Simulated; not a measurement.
# Rb3GaF6, a composed functional: a self-consistent calculation at fixed positions

Program: an electronic-structure code (development build), plane waves with its own PAW datasets. The cell is a known structure type with other elements put in, at an estimated volume. It was generated, and needn't be a real material.

## Input

Lengths are in Å, energies in eV and positions fractional. Keys for the starting density, mixing and convergence are left out.

```yaml
crystal:
  lattice:
    - [0.0, 4.60533, 4.60533]
    - [4.60533, 0.0, 4.60533]
    - [4.60533, 4.60533, 0.0]
  atoms:
    - { symbol: Rb, position: [0.75, 0.75, 0.75] }
    - { symbol: Rb, position: [0.25, 0.25, 0.25] }
    - { symbol: Rb, position: [0.0, 0.0, 0.0] }
    - { symbol: Ga, position: [0.5, 0.5, 0.5] }
    - { symbol: F, position: [0.2965, 0.7035, 0.7035] }
    - { symbol: F, position: [0.7035, 0.2965, 0.7035] }
    - { symbol: F, position: [0.7035, 0.2965, 0.2965] }
    - { symbol: F, position: [0.2965, 0.7035, 0.2965] }
    - { symbol: F, position: [0.7035, 0.7035, 0.2965] }
    - { symbol: F, position: [0.2965, 0.2965, 0.7035] }
kpoints:
  mp_grid: { grid: [4, 4, 4], shift: [0.0, 0.0, 0.0] }
magnetization:
  spin_polarized: false
scf:
  occupations: { method: fermi_dirac }
  lower_state_search: "off"
hamiltonian:
  pseudopotentials: { kind: paw }
  xc: { exchange: r2scan, correlation: pbe }
basis:
  ecutwfc: 500
```

## Result

- Free energy: -18494.0425 eV per cell, -1849.4043 eV per atom (its zero depends on the PAW datasets)
- Energy extrapolated to zero smearing: -18494.0425 eV per cell
- Valence electrons: 82
- k-points at the start of the run: 8
- Spin: not polarised

Electrons near each atom are the smooth valence density's integral over a sphere (radii in Å: Rb 1.40, Ga 1.40, F 0.96). The spheres may overlap, only waves up to 11 Å⁻¹ are summed, and the values aren't ionic charges.

| Atom | Electrons |
|---|---|
| Rb 1 | 7.41 |
| Rb 2 | 7.41 |
| Rb 3 | 7.48 |
| Ga 4 | 13.57 |
| F 5 | 6.78 |
| F 6 | 6.78 |
| F 7 | 6.78 |
| F 8 | 6.78 |
| F 9 | 6.78 |
| F 10 | 6.78 |

Long-wave Fourier components of the smooth valence density, as its integral over the cell times exp(-iG·r), in electrons:

| h k l | d, Å | Re | Im |
|---|---|---|---|
| 0 0 1 | 5.318 | -15.8 | 0.00 |
| 0 1 0 | 5.318 | -15.8 | 0.00 |
| 1 0 0 | 5.318 | -15.8 | 0.00 |
| 1 1 1 | 5.318 | -15.8 | 0.00 |
| 0 1 1 | 4.605 | 19.6 | 0.00 |
| 1 0 1 | 4.605 | 19.6 | 0.00 |
| 1 1 0 | 4.605 | 19.6 | 0.00 |
| 0 1 -1 | 3.256 | 15.3 | 0.00 |
| 1 0 -1 | 3.256 | 15.3 | 0.00 |
| 1 1 2 | 3.256 | 15.3 | 0.00 |
| 1 -1 0 | 3.256 | 15.3 | 0.00 |
| 1 2 1 | 3.256 | 15.3 | 0.00 |
| 2 1 1 | 3.256 | 15.3 | 0.00 |
| 1 1 -1 | 2.777 | -2.72 | 0.00 |

This state isn't known to be the ground state.
